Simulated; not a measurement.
# Cu2FeGe2, PBE +U: a self-consistent calculation at fixed positions

Program: an electronic-structure code (development build), plane waves with its own PAW datasets. The cell is a known structure type with other elements put in, at an estimated volume. It was generated, and needn't be a real material.

## Input

Lengths are in Å, energies in eV and positions fractional. Keys for the starting density, mixing and convergence are left out.

```yaml
crystal:
  lattice:
    - [0.0, 3.758692, 0.0]
    - [3.758692, 0.0, 0.0]
    - [1.879346, 1.879346, -4.862967]
  atoms:
    - { symbol: Cu, position: [0.3823, 0.3823, 0.2354] }
    - { symbol: Cu, position: [0.6177, 0.6177, 0.7646] }
    - { symbol: Fe, position: [0.0, 0.0, 0.0] }
    - { symbol: Ge, position: [0.75, 0.25, 0.5] }
    - { symbol: Ge, position: [0.25, 0.75, 0.5] }
kpoints:
  mp_grid: { grid: [5, 5, 4], shift: [0.0, 0.0, 0.5] }
magnetization:
  spin_polarized: true
  magnetic_field: 2.66
scf:
  occupations: { method: fermi_dirac, width: 0.0102 }
hamiltonian:
  pseudopotentials: { kind: paw }
  xc: pbe
  hubbard:
    projectors: all-electron-ortho-atomic
    sites:
      - { species: Cu, l: d, u_eff: 3.56 }
      - { species: Fe, l: d, u_eff: 6.62 }
basis:
  ecutwfc: 420
```

## Result

- Free energy: -26314.4732 eV per cell, -5262.8946 eV per atom (its zero depends on the PAW datasets)
- Energy extrapolated to zero smearing: -26314.4726 eV per cell
- Valence electrons: 82
- k-points at the start of the run: 30
- Spin: collinear
- Total spin moment of the cell: about 3.0 μB

Electrons near each atom are the smooth valence density's integral over a sphere (radii in Å: Cu 1.40, Fe 1.40, Ge 1.40). The spheres may overlap, only waves up to 11 Å⁻¹ are summed, and the values aren't ionic charges. The spin moments are the program's own, from other spheres that don't overlap.

| Atom | Electrons | Spin moment, μB |
|---|---|---|
| Cu 1 | 19.26 | 0.00 |
| Cu 2 | 19.26 | 0.00 |
| Fe 3 | 15.19 | 2.99 |
| Ge 4 | 13.56 | -0.01 |
| Ge 5 | 13.56 | -0.01 |

Long-wave Fourier components of the smooth valence density, as its integral over the cell times exp(-iG·r), in electrons:

| h k l | d, Å | Re | Im |
|---|---|---|---|
| 0 0 1 | 4.863 | -6.77 | 0.00 |
| 0 1 0 | 3.506 | -10.6 | 0.00 |
| 0 1 1 | 3.506 | -10.6 | 0.00 |
| 1 0 0 | 3.506 | -10.6 | 0.00 |
| 1 0 1 | 3.506 | -10.6 | 0.00 |
| 1 1 1 | 2.658 | 20.1 | 0.00 |
| 1 -1 0 | 2.658 | 20.1 | 0.00 |
| 0 1 2 | 2.455 | 26.0 | 0.00 |
| 0 1 -1 | 2.455 | 26.0 | 0.00 |
| 1 0 2 | 2.455 | 26.0 | 0.00 |
| 1 0 -1 | 2.455 | 26.0 | 0.00 |
| 0 0 2 | 2.432 | 1.26 | 0.00 |
| 1 1 0 | 2.332 | 28.4 | 0.00 |
| 1 1 2 | 2.332 | 28.4 | 0.00 |

This state isn't known to be the ground state.
